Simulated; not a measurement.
# Zr8Os8, PBE: a self-consistent calculation at fixed positions

Program: an electronic-structure code (development build), plane waves with its own PAW datasets. The cell is strained, with displaced atoms. It was generated, and needn't be a real material.

## Input

Lengths are in Å, energies in eV and positions fractional. Keys for the starting density, mixing and convergence are left out.

```yaml
crystal:
  lattice:
    - [3.308586, -2.993722, -3.246468]
    - [6.643163, 3.204382, -0.184669]
    - [-0.120732, -3.332257, 6.710739]
  atoms:
    - { symbol: Zr, position: [0.762843, 0.399676, 0.134994] }
    - { symbol: Zr, position: [0.029883, 0.735132, 0.249824] }
    - { symbol: Zr, position: [0.770473, 0.878563, 0.616681] }
    - { symbol: Zr, position: [0.514016, 0.993886, 0.041049] }
    - { symbol: Zr, position: [0.224738, 0.126513, 0.380719] }
    - { symbol: Zr, position: [0.003566, 0.252028, 0.733817] }
    - { symbol: Zr, position: [0.508335, 0.468487, 0.50699] }
    - { symbol: Zr, position: [0.236624, 0.598777, 0.870041] }
    - { symbol: Os, position: [0.961119, 0.98572, 0.004437] }
    - { symbol: Os, position: [0.934478, 0.537007, 0.509413] }
    - { symbol: Os, position: [0.520436, 0.755063, 0.259199] }
    - { symbol: Os, position: [0.749486, 0.113487, 0.360193] }
    - { symbol: Os, position: [0.559378, 0.258314, 0.741893] }
    - { symbol: Os, position: [0.239157, 0.369281, 0.097935] }
    - { symbol: Os, position: [0.745108, 0.640394, 0.854017] }
    - { symbol: Os, position: [0.258113, 0.878053, 0.628851] }
kpoints:
  mp_grid: { grid: [4, 3, 3], shift: [0.0, 0.5, 0.5] }
magnetization:
  spin_polarized: false
scf:
  occupations: { method: fermi_dirac }
  lower_state_search: "off"
hamiltonian:
  pseudopotentials: { kind: paw }
  xc: pbe
basis:
  ecutwfc: 420
```

## Result

- Free energy: -124549.6414 eV per cell, -7784.3526 eV per atom (its zero depends on the PAW datasets)
- Energy extrapolated to zero smearing: -124549.5018 eV per cell
- Valence electrons: 224
- k-points at the start of the run: 19
- Spin: not polarised

Electrons near each atom are the smooth valence density's integral over a sphere (radii in Å: Zr 1.40, Os 1.40). The spheres may overlap, only waves up to 11 Å⁻¹ are summed, and the values aren't ionic charges.

| Atom | Electrons |
|---|---|
| Zr 1 | 10.33 |
| Zr 2 | 10.38 |
| Zr 3 | 10.60 |
| Zr 4 | 10.54 |
| Zr 5 | 10.28 |
| Zr 6 | 10.50 |
| Zr 7 | 10.51 |
| Zr 8 | 10.40 |
| Os 9 | 14.92 |
| Os 10 | 15.21 |
| Os 11 | 15.06 |
| Os 12 | 15.13 |
| Os 13 | 15.11 |
| Os 14 | 15.02 |
| Os 15 | 14.99 |
| Os 16 | 14.89 |

Long-wave Fourier components of the smooth valence density, as its integral over the cell times exp(-iG·r), in electrons:

| h k l | d, Å | Re | Im |
|---|---|---|---|
| 0 0 1 | 7.078 | -2.86 | 0.36 |
| 0 1 0 | 6.913 | -0.60 | 3.76 |
| 0 1 -1 | 5.364 | -2.29 | 5.24 |
| 1 0 0 | 5.076 | 3.37 | 14.3 |
| 1 1 0 | 4.749 | -1.01 | 2.37 |
| 1 1 -1 | 4.726 | -2.62 | 3.30 |
| 1 0 -1 | 4.694 | 3.22 | -5.99 |
| 0 1 1 | 4.612 | -0.12 | -7.16 |
| 1 0 1 | 3.723 | -0.14 | -2.44 |
| 1 -1 0 | 3.649 | 0.64 | -2.54 |
| 0 0 2 | 3.539 | -2.53 | -7.32 |
| 0 2 0 | 3.457 | 2.13 | 1.49 |
| 1 1 1 | 3.454 | -4.18 | 11.5 |
| 1 1 -2 | 3.427 | -3.78 | 4.23 |

This state isn't known to be the ground state.
